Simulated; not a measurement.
# Fe2LiO6Y3, r2SCAN: a self-consistent calculation at fixed positions

Program: an electronic-structure code (development build), plane waves with its own PAW datasets. The cell is a known structure type with other elements put in, at an estimated volume. It was generated, and needn't be a real material.

## Input

Lengths are in Å, energies in eV and positions fractional. Keys for the starting density, mixing and convergence are left out.

```yaml
crystal:
  lattice:
    - [2.707944, 4.682046, 0.0]
    - [2.707944, -4.682046, 0.0]
    - [1.832152, 0.0, -6.51112]
  atoms:
    - { symbol: Fe, position: [0.3337, 0.6663, 0.0] }
    - { symbol: Fe, position: [0.6663, 0.3337, 0.0] }
    - { symbol: Li, position: [0.0, 0.0, 0.0] }
    - { symbol: O, position: [0.39, 0.39, 0.848] }
    - { symbol: O, position: [0.61, 0.61, 0.152] }
    - { symbol: O, position: [0.7214, 0.0746, 0.836] }
    - { symbol: O, position: [0.9254, 0.2786, 0.164] }
    - { symbol: O, position: [0.2786, 0.9254, 0.164] }
    - { symbol: O, position: [0.0746, 0.7214, 0.836] }
    - { symbol: "Y", position: [0.8234, 0.1766, 0.5] }
    - { symbol: "Y", position: [0.1766, 0.8234, 0.5] }
    - { symbol: "Y", position: [0.5, 0.5, 0.5] }
kpoints:
  mp_grid: { grid: [4, 4, 3], shift: [0.0, 0.0, 0.0] }
magnetization:
  spin_polarized: false
scf:
  occupations: { method: fermi_dirac }
  lower_state_search: "off"
hamiltonian:
  pseudopotentials: { kind: paw }
  xc: r2scan
basis:
  ecutwfc: 500
```

## Result

- Free energy: -24167.7294 eV per cell, -2013.9775 eV per atom (its zero depends on the PAW datasets)
- Energy extrapolated to zero smearing: -24167.4778 eV per cell
- Valence electrons: 104
- k-points at the start of the run: 17
- Spin: not polarised

Electrons near each atom are the smooth valence density's integral over a sphere (radii in Å: Fe 1.40, Li 1.40, O 0.95, Y 1.40). The spheres may overlap, only waves up to 11 Å⁻¹ are summed, and the values aren't ionic charges.

| Atom | Electrons |
|---|---|
| Fe 1 | 15.75 |
| Fe 2 | 15.75 |
| Li 3 | 3.24 |
| O 4 | 5.64 |
| O 5 | 5.64 |
| O 6 | 5.64 |
| O 7 | 5.64 |
| O 8 | 5.64 |
| O 9 | 5.64 |
| Y 10 | 9.22 |
| Y 11 | 9.22 |
| Y 12 | 9.14 |

Long-wave Fourier components of the smooth valence density, as its integral over the cell times exp(-iG·r), in electrons:

| h k l | d, Å | Re | Im |
|---|---|---|---|
| 0 0 1 | 6.511 | 23.2 | 0.00 |
| 1 -1 0 | 4.682 | -15.0 | 0.00 |
| 0 1 0 | 4.555 | -12.6 | 0.00 |
| 1 0 0 | 4.555 | -12.6 | 0.00 |
| 0 1 1 | 4.232 | -10.2 | 0.00 |
| 1 0 1 | 4.232 | -10.2 | 0.00 |
| 1 -1 1 | 3.801 | -9.36 | 0.00 |
| 1 -1 -1 | 3.801 | -9.36 | 0.00 |
| 0 1 -1 | 3.376 | -10.7 | 0.00 |
| 1 0 -1 | 3.376 | -10.7 | 0.00 |
| 0 0 2 | 3.256 | 30.7 | 0.00 |
| 0 1 2 | 3.006 | -9.52 | 0.00 |
| 1 0 2 | 3.006 | -9.52 | 0.00 |
| 1 1 1 | 2.684 | -7.93 | 0.00 |

This state isn't known to be the ground state.
